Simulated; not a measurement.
# Sr2Se2O6, PBE: a self-consistent calculation at fixed positions

Program: an electronic-structure code (development build), plane waves with its own PAW datasets. The cell matches entry 2213989 of the Crystallography Open Database, at 1.047 times its volume per atom.

## Input

Lengths are in Å, energies in eV and positions fractional. Keys for the starting density, mixing and convergence are left out.

```yaml
crystal:
  lattice:
    - [6.672388, 0.0, 0.0]
    - [0.0, 5.560052, 0.0]
    - [-1.354382, 0.0, 4.316812]
  atoms:
    - { symbol: Sr, position: [0.7016, 0.25, 0.3473], spin: 0.1 }
    - { symbol: Sr, position: [0.2984, 0.75, 0.6527], spin: 0.1 }
    - { symbol: Se, position: [0.1566, 0.25, 0.0639], spin: 0.1 }
    - { symbol: Se, position: [0.8434, 0.75, 0.9361], spin: 0.1 }
    - { symbol: O, position: [0.1081, 0.25, 0.6735], spin: 0.1 }
    - { symbol: O, position: [0.8919, 0.75, 0.3265], spin: 0.1 }
    - { symbol: O, position: [0.3287, 0.4855, 0.1743], spin: 0.1 }
    - { symbol: O, position: [0.6713, 0.9855, 0.8257], spin: 0.1 }
    - { symbol: O, position: [0.6713, 0.5145, 0.8257], spin: 0.1 }
    - { symbol: O, position: [0.3287, 0.0145, 0.1743], spin: 0.1 }
kpoints:
  mp_grid: { grid: [3, 3, 4], shift: [0.0, 0.5, 0.5] }
magnetization:
  spin_polarized: true
scf:
  occupations: { method: fermi_dirac, width: 0.0599 }
hamiltonian:
  pseudopotentials: { kind: paw }
  xc: pbe
basis:
  ecutwfc: 420
total_charge: -1.0
```

## Result

- Free energy: -21424.9045 eV per cell, -2142.4904 eV per atom (its zero depends on the PAW datasets)
- Energy extrapolated to zero smearing: -21424.8847 eV per cell
- Valence electrons: 89
- k-points at the start of the run: 12
- Spin: collinear, with every site's spin moment under 0.01 μB

Electrons near each atom are the smooth valence density's integral over a sphere (radii in Å: Sr 1.40, Se 1.40, O 0.95). The spheres may overlap, only waves up to 11 Å⁻¹ are summed, and the values aren't ionic charges.

| Atom | Electrons |
|---|---|
| Sr 1 | 8.03 |
| Sr 2 | 8.03 |
| Se 3 | 16.90 |
| Se 4 | 16.90 |
| O 5 | 5.77 |
| O 6 | 5.77 |
| O 7 | 5.78 |
| O 8 | 5.78 |
| O 9 | 5.78 |
| O 10 | 5.78 |

Long-wave Fourier components of the smooth valence density, as its integral over the cell times exp(-iG·r), in electrons:

| h k l | d, Å | Re | Im |
|---|---|---|---|
| 1 0 0 | 6.366 | 9.18 | 0.00 |
| 0 0 1 | 4.317 | 20.9 | 0.00 |
| 1 0 -1 | 4.205 | 15.8 | 0.00 |
| 1 1 0 | 4.188 | -17.1 | 0.00 |
| 1 -1 0 | 4.188 | 17.1 | 0.00 |
| 0 1 1 | 3.410 | -10.7 | 0.00 |
| 0 1 -1 | 3.410 | 10.7 | 0.00 |
| 1 1 -1 | 3.354 | -25.9 | 0.00 |
| 1 -1 -1 | 3.354 | 25.9 | 0.00 |
| 2 0 0 | 3.183 | -24.6 | 0.00 |
| 1 0 1 | 3.160 | -3.31 | 0.00 |
| 2 0 -1 | 3.032 | -17.5 | 0.00 |
| 0 2 0 | 2.780 | -20.2 | 0.00 |
| 2 1 0 | 2.763 | -30.5 | 0.00 |

This state isn't known to be the ground state.
